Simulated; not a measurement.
# IF6, r2SCAN: a self-consistent calculation at fixed positions

Program: an electronic-structure code (development build), plane waves with its own PAW datasets. The system is an isolated atom, molecule or cluster in a periodic box.

## Input

Lengths are in Å, energies in eV and positions fractional. Keys for the starting density, mixing and convergence are left out.

```yaml
crystal:
  lattice:
    - [14.004372, 0.0, 0.0]
    - [0.0, 14.004372, 0.0]
    - [0.0, 0.0, 14.004372]
  atoms:
    - { symbol: I, position: [0.5, 0.5, 0.5] }
    - { symbol: F, position: [0.632198057, 0.5, 0.5] }
    - { symbol: F, position: [0.5, 0.632198057, 0.5] }
    - { symbol: F, position: [0.367801943, 0.5, 0.5] }
    - { symbol: F, position: [0.5, 0.367801943, 0.5] }
    - { symbol: F, position: [0.5, 0.5, 0.632198057] }
    - { symbol: F, position: [0.5, 0.5, 0.367801943] }
kpoints:
  mp_grid: { grid: [1, 1, 1], shift: [0.0, 0.0, 0.0] }
magnetization:
  spin_polarized: false
scf:
  occupations: { method: gaussian, width: 0.0101 }
  lower_state_search: "off"
hamiltonian:
  pseudopotentials: { kind: paw }
  xc: r2scan
total_charge: 1
basis:
  ecutwfc: 500
```

## Result

- Free energy: -12370.7432 eV per cell, -1767.2490 eV per atom (its zero depends on the PAW datasets)
- Energy extrapolated to zero smearing: -12370.7432 eV per cell
- Valence electrons: 58
- k-points at the start of the run: 1
- Spin: not polarised

Electrons near each atom are the smooth valence density's integral over a sphere (radii in Å: I 1.40, F 0.96). The spheres may overlap, only waves up to 11 Å⁻¹ are summed, and the values aren't ionic charges.

| Atom | Electrons |
|---|---|
| I 1 | 16.51 |
| F 2 | 6.69 |
| F 3 | 6.69 |
| F 4 | 6.69 |
| F 5 | 6.69 |
| F 6 | 6.69 |
| F 7 | 6.69 |

Long-wave Fourier components of the smooth valence density, as its integral over the cell times exp(-iG·r), in electrons:

| h k l | d, Å | Re | Im |
|---|---|---|---|
| 0 0 1 | 14.004 | -52.5 | 0.00 |
| 0 1 0 | 14.004 | -52.5 | 0.00 |
| 1 0 0 | 14.004 | -52.5 | 0.00 |
| 0 1 1 | 9.903 | 47.2 | 0.00 |
| 0 1 -1 | 9.903 | 47.2 | 0.00 |
| 1 0 1 | 9.903 | 47.2 | 0.00 |
| 1 0 -1 | 9.903 | 47.2 | 0.00 |
| 1 1 0 | 9.903 | 47.2 | 0.00 |
| 1 -1 0 | 9.903 | 47.2 | 0.00 |
| 1 1 1 | 8.085 | -42.0 | 0.00 |
| 1 1 -1 | 8.085 | -42.0 | 0.00 |
| 1 -1 1 | 8.085 | -42.0 | 0.00 |
| 1 -1 -1 | 8.085 | -42.0 | 0.00 |
| 0 0 2 | 7.002 | 39.8 | 0.00 |

This state isn't known to be the ground state.
